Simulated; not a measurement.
# Si2Al2Sr3, HSE06: a self-consistent calculation at fixed positions

Program: an electronic-structure code (development build), plane waves with its own PAW datasets. The cell matches entry 7221268 of the Crystallography Open Database, at 1.022 times its volume per atom.

## Input

Lengths are in Å, energies in eV and positions fractional. Keys for the starting density, mixing and convergence are left out.

```yaml
crystal:
  lattice:
    - [0.0, 0.0, 4.859396]
    - [4.099014, 0.0, 0.0]
    - [2.049507, 9.563191, -2.429698]
  atoms:
    - { symbol: Si, position: [0.361, 0.639, 0.722] }
    - { symbol: Si, position: [0.639, 0.361, 0.278] }
    - { symbol: Al, position: [0.434, 0.066, 0.868] }
    - { symbol: Al, position: [0.566, 0.934, 0.132] }
    - { symbol: Sr, position: [0.0, 0.5, 0.0] }
    - { symbol: Sr, position: [0.185, 0.815, 0.37] }
    - { symbol: Sr, position: [0.815, 0.185, 0.63] }
kpoints:
  mp_grid: { grid: [3, 3, 1], shift: [0, 0, 0] }
magnetization:
  spin_polarized: false
scf:
  occupations: { method: gaussian, width: 0.2371 }
hamiltonian:
  pseudopotentials: { kind: paw }
  xc: hse06
basis:
  ecutwfc: 420
```

## Result

The hybrid ran on the mesh above. Its free energy and density were then corrected to a 4×5×2 mesh, by adding the change that a PBE run showed between the two meshes.

- Free energy: -12991.6915 eV per cell, -1855.9559 eV per atom (its zero depends on the PAW datasets)
- Valence electrons: 44
- k-points at the start of the run: 5
- Spin: not polarised

Electrons near each atom are the smooth valence density's integral over a sphere (radii in Å: Si 1.40, Al 1.40, Sr 1.40). The spheres may overlap, only waves up to 11 Å⁻¹ are summed, and the values aren't ionic charges.

| Atom | Electrons |
|---|---|
| Si 1 | 3.28 |
| Si 2 | 3.28 |
| Al 3 | 2.19 |
| Al 4 | 2.19 |
| Sr 5 | 8.03 |
| Sr 6 | 8.03 |
| Sr 7 | 8.03 |

Long-wave Fourier components of the smooth valence density, as its integral over the cell times exp(-iG·r), in electrons:

| h k l | d, Å | Re | Im |
|---|---|---|---|
| 0 0 1 | 9.563 | -1.03 | 0.00 |
| 0 0 2 | 4.782 | 0.94 | 0.00 |
| 1 0 0 | 4.710 | 6.22 | 0.00 |
| 1 0 -1 | 4.710 | 6.22 | 0.00 |
| 0 1 0 | 4.008 | -1.64 | 0.00 |
| 0 1 1 | 4.008 | -1.64 | 0.00 |
| 1 0 1 | 3.865 | -2.52 | 0.00 |
| 1 0 -2 | 3.865 | -2.52 | 0.00 |
| 0 1 2 | 3.448 | -11.9 | 0.00 |
| 0 1 -1 | 3.448 | -11.9 | 0.00 |
| 0 0 3 | 3.188 | 13.1 | 0.00 |
| 1 1 0 | 3.133 | 6.18 | 0.00 |
| 1 -1 -1 | 3.133 | 6.18 | 0.00 |
| 1 0 2 | 3.006 | 14.1 | 0.00 |

This state isn't known to be the ground state.
